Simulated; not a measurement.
# C6Ba2MoNi, HSE06: a self-consistent calculation at fixed positions

Program: an electronic-structure code (development build), plane waves with its own PAW datasets. The cell is a known structure type with other elements put in, at an estimated volume. It was generated, and needn't be a real material.

## Input

Lengths are in Å, energies in eV and positions fractional. Keys for the starting density, mixing and convergence are left out.

```yaml
crystal:
  lattice:
    - [0.0, 4.081415, 4.081415]
    - [4.081415, 0.0, 4.081415]
    - [4.081415, 4.081415, 0.0]
  atoms:
    - { symbol: C, position: [0.7386, 0.2614, 0.2614] }
    - { symbol: C, position: [0.2614, 0.7386, 0.2614] }
    - { symbol: C, position: [0.2614, 0.7386, 0.7386] }
    - { symbol: C, position: [0.7386, 0.2614, 0.7386] }
    - { symbol: C, position: [0.2614, 0.2614, 0.7386] }
    - { symbol: C, position: [0.7386, 0.7386, 0.2614] }
    - { symbol: Ba, position: [0.25, 0.25, 0.25] }
    - { symbol: Ba, position: [0.75, 0.75, 0.75] }
    - { symbol: Mo, position: [0.5, 0.5, 0.5] }
    - { symbol: Ni, position: [0.0, 0.0, 0.0] }
kpoints:
  mp_grid: { grid: [2, 2, 2], shift: [0, 0, 0] }
magnetization:
  spin_polarized: false
scf:
  occupations: { method: fermi_dirac }
hamiltonian:
  pseudopotentials: { kind: paw }
  xc: hse06
basis:
  ecutwfc: 420
```

## Result

The hybrid ran on the mesh above. Its free energy and density were then corrected to a 4×4×4 mesh, by adding the change that a PBE run showed between the two meshes.

- Free energy: -24191.9103 eV per cell, -2419.1910 eV per atom (its zero depends on the PAW datasets)
- Valence electrons: 76
- k-points at the start of the run: 3
- Spin: not polarised

Electrons near each atom are the smooth valence density's integral over a sphere (radii in Å: C 1.06, Ba 1.40, Mo 1.40, Ni 1.38). The spheres may overlap, only waves up to 11 Å⁻¹ are summed, and the values aren't ionic charges.

| Atom | Electrons |
|---|---|
| C 1 | 3.56 |
| C 2 | 3.56 |
| C 3 | 3.56 |
| C 4 | 3.56 |
| C 5 | 3.56 |
| C 6 | 3.56 |
| Ba 7 | 7.50 |
| Ba 8 | 7.50 |
| Mo 9 | 14.11 |
| Ni 10 | 17.99 |

Long-wave Fourier components of the smooth valence density, as its integral over the cell times exp(-iG·r), in electrons:

| h k l | d, Å | Re | Im |
|---|---|---|---|
| 0 0 1 | 4.713 | 3.72 | 0.00 |
| 0 1 0 | 4.713 | 3.72 | 0.00 |
| 1 0 0 | 4.713 | 3.72 | 0.00 |
| 1 1 1 | 4.713 | 3.72 | 0.00 |
| 0 1 1 | 4.081 | 20.3 | 0.00 |
| 1 0 1 | 4.081 | 20.3 | 0.00 |
| 1 1 0 | 4.081 | 20.3 | 0.00 |
| 0 1 -1 | 2.886 | 22.7 | 0.00 |
| 1 0 -1 | 2.886 | 22.7 | 0.00 |
| 1 1 2 | 2.886 | 22.7 | 0.00 |
| 1 2 1 | 2.886 | 22.7 | 0.00 |
| 1 -1 0 | 2.886 | 22.7 | 0.00 |
| 2 1 1 | 2.886 | 22.7 | 0.00 |
| 0 1 2 | 2.461 | 6.43 | 0.00 |

This state isn't known to be the ground state.
